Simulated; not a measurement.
# Fe2O4H2, PBE: a self-consistent calculation at fixed positions

Program: an electronic-structure code (development build), plane waves with its own PAW datasets. The cell matches entry 1011088 of the Crystallography Open Database, at 1.028 times its volume per atom.

## Input

Lengths are in Å, energies in eV and positions fractional. Keys for the starting density, mixing and convergence are left out.

```yaml
crystal:
  lattice:
    - [-3.90565169, 0.0, 0.0]
    - [0.0, -6.2571164, 1.54409485]
    - [0.0, 6.2571164, 1.54409485]
  atoms:
    - { symbol: Fe, position: [0.75, 0.19, 0.81] }
    - { symbol: Fe, position: [0.25, 0.81, 0.19] }
    - { symbol: O, position: [0.75, 0.81, 0.19] }
    - { symbol: O, position: [0.25, 0.19, 0.81] }
    - { symbol: O, position: [0.75, 0.577, 0.423] }
    - { symbol: O, position: [0.25, 0.423, 0.577] }
    - { symbol: H, position: [0.0, 0.0, 0.0] }
    - { symbol: H, position: [0.5, 0.0, 0.0] }
kpoints:
  mp_grid: { grid: [5, 6, 6], shift: [0.5, 0.0, 0.0] }
magnetization:
  spin_polarized: false
scf:
  occupations: { method: fermi_dirac, width: 0.0162 }
  lower_state_search: "off"
hamiltonian:
  pseudopotentials: { kind: paw }
  xc: pbe
basis:
  ecutwfc: 420
```

## Result

- Free energy: -11251.6922 eV per cell, -1406.4615 eV per atom (its zero depends on the PAW datasets)
- Energy extrapolated to zero smearing: -11251.6844 eV per cell
- Valence electrons: 58
- k-points at the start of the run: 39
- Spin: not polarised

Electrons near each atom are the smooth valence density's integral over a sphere (radii in Å: Fe 1.40, O 0.95, H 0.66). The spheres may overlap, only waves up to 11 Å⁻¹ are summed, and the values aren't ionic charges.

| Atom | Electrons |
|---|---|
| Fe 1 | 15.90 |
| Fe 2 | 15.90 |
| O 3 | 5.58 |
| O 4 | 5.58 |
| O 5 | 5.38 |
| O 6 | 5.38 |
| H 7 | 0.35 |
| H 8 | 0.35 |

Long-wave Fourier components of the smooth valence density, as its integral over the cell times exp(-iG·r), in electrons:

| h k l | d, Å | Re | Im |
|---|---|---|---|
| 0 1 -1 | 6.257 | -21.2 | 0.00 |
| 1 1 -1 | 3.313 | 17.5 | 0.00 |
| 1 -1 1 | 3.313 | -17.5 | 0.00 |
| 0 2 -2 | 3.129 | -0.20 | 0.00 |
| 0 0 1 | 2.998 | 4.65 | 0.00 |
| 0 1 0 | 2.998 | 4.65 | 0.00 |
| 0 1 -2 | 2.482 | -25.2 | 0.00 |
| 0 2 -1 | 2.482 | -25.2 | 0.00 |
| 1 2 -2 | 2.442 | -5.49 | 0.00 |
| 1 -2 2 | 2.442 | 5.49 | 0.00 |
| 1 0 1 | 2.378 | -8.00 | 0.00 |
| 1 0 -1 | 2.378 | 8.00 | 0.00 |
| 1 1 0 | 2.378 | 8.00 | 0.00 |
| 1 -1 0 | 2.378 | -8.00 | 0.00 |

This state isn't known to be the ground state.
